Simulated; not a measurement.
# Ga7Hf4, PBEsol: a self-consistent calculation at fixed positions

Program: an electronic-structure code (development build), plane waves with its own PAW datasets. The cell is a crystal's, with a point defect. It was generated, and needn't be a real material.

## Input

Lengths are in Å, energies in eV and positions fractional. Keys for the starting density, mixing and convergence are left out.

```yaml
crystal:
  lattice:
    - [-0.021829, 4.019228, 0.019682]
    - [3.971865, -0.021829, -0.037936]
    - [2.094311, 1.936808, -12.787497]
  atoms:
    - { symbol: Ga, position: [0.247368, 0.264334, 0.482231] }
    - { symbol: Ga, position: [0.481068, 0.011426, 0.000558] }
    - { symbol: Ga, position: [0.750941, 0.721825, 0.503774] }
    - { symbol: Ga, position: [0.413287, 0.466829, 0.174001] }
    - { symbol: Ga, position: [0.150607, 0.660412, 0.679297] }
    - { symbol: Ga, position: [0.343252, 0.858183, 0.318242] }
    - { symbol: Ga, position: [0.568897, 0.588149, 0.825037] }
    - { symbol: Hf, position: [0.034596, 0.063788, 0.860472] }
    - { symbol: Hf, position: [0.83679, 0.307836, 0.337629] }
    - { symbol: Hf, position: [0.721782, 0.191285, 0.651445] }
    - { symbol: Hf, position: [0.911977, 0.941408, 0.151759] }
kpoints:
  mp_grid: { grid: [5, 5, 2], shift: [0.0, 0.5, 0.0] }
magnetization:
  spin_polarized: false
scf:
  occupations: { method: fermi_dirac }
  lower_state_search: "off"
hamiltonian:
  pseudopotentials: { kind: paw }
  xc: pbesol
basis:
  ecutwfc: 420
```

## Result

- Free energy: -88598.3314 eV per cell, -8054.3938 eV per atom (its zero depends on the PAW datasets)
- Energy extrapolated to zero smearing: -88598.2595 eV per cell
- Valence electrons: 195
- k-points at the start of the run: 26
- Spin: not polarised

Electrons near each atom are the smooth valence density's integral over a sphere (radii in Å: Ga 1.40, Hf 1.40). The spheres may overlap, only waves up to 11 Å⁻¹ are summed, and the values aren't ionic charges.

| Atom | Electrons |
|---|---|
| Ga 1 | 12.15 |
| Ga 2 | 12.13 |
| Ga 3 | 12.16 |
| Ga 4 | 12.26 |
| Ga 5 | 12.21 |
| Ga 6 | 12.28 |
| Ga 7 | 12.18 |
| Hf 8 | 23.93 |
| Hf 9 | 24.09 |
| Hf 10 | 24.08 |
| Hf 11 | 23.97 |

Long-wave Fourier components of the smooth valence density, as its integral over the cell times exp(-iG·r), in electrons:

| h k l | d, Å | Re | Im |
|---|---|---|---|
| 0 0 1 | 12.776 | -8.80 | -3.34 |
| 0 0 2 | 6.388 | -24.1 | 1.31 |
| 0 0 3 | 4.259 | -7.82 | 6.11 |
| 1 0 0 | 3.976 | 16.0 | 24.4 |
| 1 0 1 | 3.964 | 0.28 | -12.4 |
| 0 1 1 | 3.935 | 28.9 | 15.0 |
| 0 1 0 | 3.913 | 27.1 | -19.1 |
| 1 0 -1 | 3.648 | -0.24 | -10.9 |
| 0 1 2 | 3.625 | 19.3 | -2.17 |
| 1 0 2 | 3.621 | 0.15 | 0.04 |
| 0 1 -1 | 3.574 | 22.8 | 11.9 |
| 0 0 4 | 3.194 | -37.9 | 4.21 |
| 1 0 -2 | 3.174 | -22.1 | -11.3 |
| 0 1 3 | 3.165 | 4.60 | -13.6 |

This state isn't known to be the ground state.
